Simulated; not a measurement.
# Si2Os2Th, PBE: a self-consistent calculation at fixed positions

Program: an electronic-structure code (development build), plane waves with its own PAW datasets. The cell is a crystal's, with a point defect. It was generated, and needn't be a real material.

## Input

Lengths are in Å, energies in eV and positions fractional. Keys for the starting density, mixing and convergence are left out.

```yaml
crystal:
  lattice:
    - [0.034717, 4.30715, -0.048831]
    - [4.316152, 0.034717, 0.05063]
    - [2.11616, 2.228101, -4.708816]
  atoms:
    - { symbol: Si, position: [0.375596, 0.381969, 0.266949] }
    - { symbol: Os, position: [0.700421, 0.597722, 0.769149] }
    - { symbol: Th, position: [0.968839, 0.001366, 0.007326] }
    - { symbol: Si, position: [0.799314, 0.206606, 0.546267] }
    - { symbol: Os, position: [0.270709, 0.756137, 0.47187] }
kpoints:
  mp_grid: { grid: [5, 5, 4], shift: [0.0, 0.0, 0.0] }
magnetization:
  spin_polarized: false
scf:
  occupations: { method: fermi_dirac }
  lower_state_search: "off"
hamiltonian:
  pseudopotentials: { kind: paw }
  xc: pbe
basis:
  ecutwfc: 420
```

## Result

- Free energy: -37274.2362 eV per cell, -7454.8472 eV per atom (its zero depends on the PAW datasets)
- Energy extrapolated to zero smearing: -37274.1656 eV per cell
- Valence electrons: 52
- k-points at the start of the run: 51
- Spin: not polarised

Electrons near each atom are the smooth valence density's integral over a sphere (radii in Å: Si 1.40, Os 1.40, Th 1.40). The spheres may overlap, only waves up to 11 Å⁻¹ are summed, and the values aren't ionic charges.

| Atom | Electrons |
|---|---|
| Si 1 | 4.17 |
| Os 2 | 15.43 |
| Th 3 | 8.68 |
| Si 4 | 3.87 |
| Os 5 | 15.34 |

Long-wave Fourier components of the smooth valence density, as its integral over the cell times exp(-iG·r), in electrons:

| h k l | d, Å | Re | Im |
|---|---|---|---|
| 0 0 1 | 4.708 | -6.03 | 8.21 |
| 0 1 0 | 3.959 | -3.82 | 14.8 |
| 1 0 1 | 3.951 | -8.18 | 10.2 |
| 0 1 1 | 3.886 | -1.20 | -16.5 |
| 1 0 0 | 3.881 | 0.06 | 1.21 |
| 1 1 1 | 3.073 | 3.17 | -3.14 |
| 1 -1 0 | 3.023 | 2.14 | -3.17 |
| 1 -1 1 | 2.584 | 15.9 | 5.40 |
| 1 1 0 | 2.574 | 8.49 | -7.42 |
| 1 1 2 | 2.573 | 14.3 | 7.18 |
| 0 1 -1 | 2.568 | 4.71 | -0.56 |
| 1 0 2 | 2.565 | 5.77 | -13.9 |
| 0 1 2 | 2.509 | 5.25 | 0.95 |
| 1 0 -1 | 2.508 | 11.8 | 9.81 |

This state isn't known to be the ground state.
